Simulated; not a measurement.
# BiNa6, BLYP: a self-consistent calculation at fixed positions

Program: an electronic-structure code (development build), plane waves with its own PAW datasets. The cell is a crystal's, with a point defect. It was generated, and needn't be a real material.

## Input

Lengths are in Å, energies in eV and positions fractional. Keys for the starting density, mixing and convergence are left out.

```yaml
crystal:
  lattice:
    - [5.393787, 0.003661, 0.008709]
    - [-2.693723, 4.741276, -0.010817]
    - [0.015434, -0.013224, 9.627668]
  atoms:
    - { symbol: Bi, position: [0.551581, 0.298414, 0.771469] }
    - { symbol: Na, position: [0.076542, 0.954775, 0.25147] }
    - { symbol: Na, position: [0.991953, 0.019926, 0.750647] }
    - { symbol: Na, position: [0.276585, 0.624524, 0.577228] }
    - { symbol: Na, position: [0.612165, 0.36672, 0.049687] }
    - { symbol: Na, position: [0.331254, 0.655477, 0.919613] }
    - { symbol: Na, position: [0.690721, 0.301323, 0.413675] }
kpoints:
  mp_grid: { grid: [4, 4, 2], shift: [0.5, 0.5, 0.5] }
magnetization:
  spin_polarized: false
scf:
  occupations: { method: fermi_dirac }
  lower_state_search: "off"
hamiltonian:
  pseudopotentials: { kind: paw }
  xc: blyp
basis:
  ecutwfc: 420
```

## Result

- Free energy: -21362.0615 eV per cell, -3051.7231 eV per atom (its zero depends on the PAW datasets)
- Energy extrapolated to zero smearing: -21362.0208 eV per cell
- Valence electrons: 69
- k-points at the start of the run: 16
- Spin: not polarised

Electrons near each atom are the smooth valence density's integral over a sphere (radii in Å: Bi 1.40, Na 1.40). The spheres may overlap, only waves up to 11 Å⁻¹ are summed, and the values aren't ionic charges.

| Atom | Electrons |
|---|---|
| Bi 1 | 13.02 |
| Na 2 | 8.25 |
| Na 3 | 8.37 |
| Na 4 | 8.22 |
| Na 5 | 8.37 |
| Na 6 | 8.26 |
| Na 7 | 8.25 |

Long-wave Fourier components of the smooth valence density, as its integral over the cell times exp(-iG·r), in electrons:

| h k l | d, Å | Re | Im |
|---|---|---|---|
| 0 0 1 | 9.628 | 2.58 | 15.0 |
| 0 0 2 | 4.814 | -8.49 | 5.85 |
| 0 1 0 | 4.743 | -5.81 | -11.1 |
| 1 0 0 | 4.691 | -10.1 | -1.67 |
| 1 -1 0 | 4.686 | -0.69 | -15.0 |
| 0 1 -1 | 4.259 | -4.59 | 4.80 |
| 0 1 1 | 4.250 | 0.26 | -4.54 |
| 1 -1 1 | 4.220 | -0.69 | -2.91 |
| 1 0 1 | 4.220 | -2.15 | -8.47 |
| 1 0 -1 | 4.215 | -11.0 | 8.38 |
| 1 -1 -1 | 4.207 | 12.6 | -4.99 |
| 0 1 -2 | 3.383 | -24.8 | 4.66 |
| 0 1 2 | 3.374 | -16.4 | 6.64 |
| 1 -1 2 | 3.365 | -16.1 | 6.83 |

This state isn't known to be the ground state.
